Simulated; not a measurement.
# F12Sb2Na2, a composed functional: a self-consistent calculation at fixed positions

Program: an electronic-structure code (development build), plane waves with its own PAW datasets. The cell is a known structure type with other elements put in, at an estimated volume. It was generated, and needn't be a real material.

## Input

Lengths are in Å, energies in eV and positions fractional. Keys for the starting density, mixing and convergence are left out.

```yaml
crystal:
  lattice:
    - [5.282241, 0.0, 0.0]
    - [0.0, 5.282241, 0.0]
    - [0.0, 0.0, 8.854962]
  atoms:
    - { symbol: F, position: [0.2159, 0.3517, 0.1557] }
    - { symbol: F, position: [0.6483, 0.2159, 0.6557] }
    - { symbol: F, position: [0.7841, 0.6483, 0.1557] }
    - { symbol: F, position: [0.3517, 0.7841, 0.6557] }
    - { symbol: F, position: [0.7841, 0.6483, 0.8443] }
    - { symbol: F, position: [0.3517, 0.7841, 0.3443] }
    - { symbol: F, position: [0.2159, 0.3517, 0.8443] }
    - { symbol: F, position: [0.6483, 0.2159, 0.3443] }
    - { symbol: Sb, position: [0.0, 0.5, 0.0] }
    - { symbol: Sb, position: [0.5, 0.0, 0.5] }
    - { symbol: Na, position: [0.0, 0.0, 0.25] }
    - { symbol: Na, position: [0.0, 0.0, 0.75] }
    - { symbol: F, position: [0.7871, 0.1959, 0.0] }
    - { symbol: F, position: [0.8041, 0.7871, 0.5] }
    - { symbol: F, position: [0.2129, 0.8041, 0.0] }
    - { symbol: F, position: [0.1959, 0.2129, 0.5] }
kpoints:
  mp_grid: { grid: [4, 4, 2], shift: [0.5, 0.5, 0.5] }
magnetization:
  spin_polarized: false
scf:
  occupations: { method: fermi_dirac }
  lower_state_search: "off"
hamiltonian:
  pseudopotentials: { kind: paw }
  xc: { exchange: { rpbe: 0.84, pbe: 0.16 }, correlation: lyp }
basis:
  ecutwfc: 420
```

## Result

- Free energy: -25694.1776 eV per cell, -1605.8861 eV per atom (its zero depends on the PAW datasets)
- Energy extrapolated to zero smearing: -25694.1776 eV per cell
- Valence electrons: 132
- k-points at the start of the run: 4
- Spin: not polarised

Electrons near each atom are the smooth valence density's integral over a sphere (radii in Å: F 0.96, Sb 1.40, Na 1.40). The spheres may overlap, only waves up to 11 Å⁻¹ are summed, and the values aren't ionic charges.

| Atom | Electrons |
|---|---|
| F 1 | 6.70 |
| F 2 | 6.70 |
| F 3 | 6.70 |
| F 4 | 6.70 |
| F 5 | 6.70 |
| F 6 | 6.70 |
| F 7 | 6.70 |
| F 8 | 6.70 |
| Sb 9 | 13.78 |
| Sb 10 | 13.78 |
| Na 11 | 8.29 |
| Na 12 | 8.29 |
| F 13 | 6.70 |
| F 14 | 6.70 |
| F 15 | 6.70 |
| F 16 | 6.70 |

Long-wave Fourier components of the smooth valence density, as its integral over the cell times exp(-iG·r), in electrons:

| h k l | d, Å | Re | Im |
|---|---|---|---|
| 0 1 0 | 5.282 | 12.9 | 0.00 |
| 1 0 0 | 5.282 | 12.9 | 0.00 |
| 0 1 1 | 4.536 | -32.1 | 0.00 |
| 0 1 -1 | 4.536 | -32.1 | 0.00 |
| 1 0 1 | 4.536 | 32.1 | 0.00 |
| 1 0 -1 | 4.536 | 32.1 | 0.00 |
| 0 0 2 | 4.428 | 13.0 | 0.00 |
| 1 1 0 | 3.735 | -9.83 | 0.00 |
| 1 -1 0 | 3.735 | -9.83 | 0.00 |
| 1 1 1 | 3.442 | 0.92 | 0.00 |
| 1 1 -1 | 3.442 | 0.92 | 0.00 |
| 1 -1 1 | 3.442 | -0.92 | 0.00 |
| 1 -1 -1 | 3.442 | -0.92 | 0.00 |
| 0 1 2 | 3.393 | -4.01 | 0.00 |

This state isn't known to be the ground state.
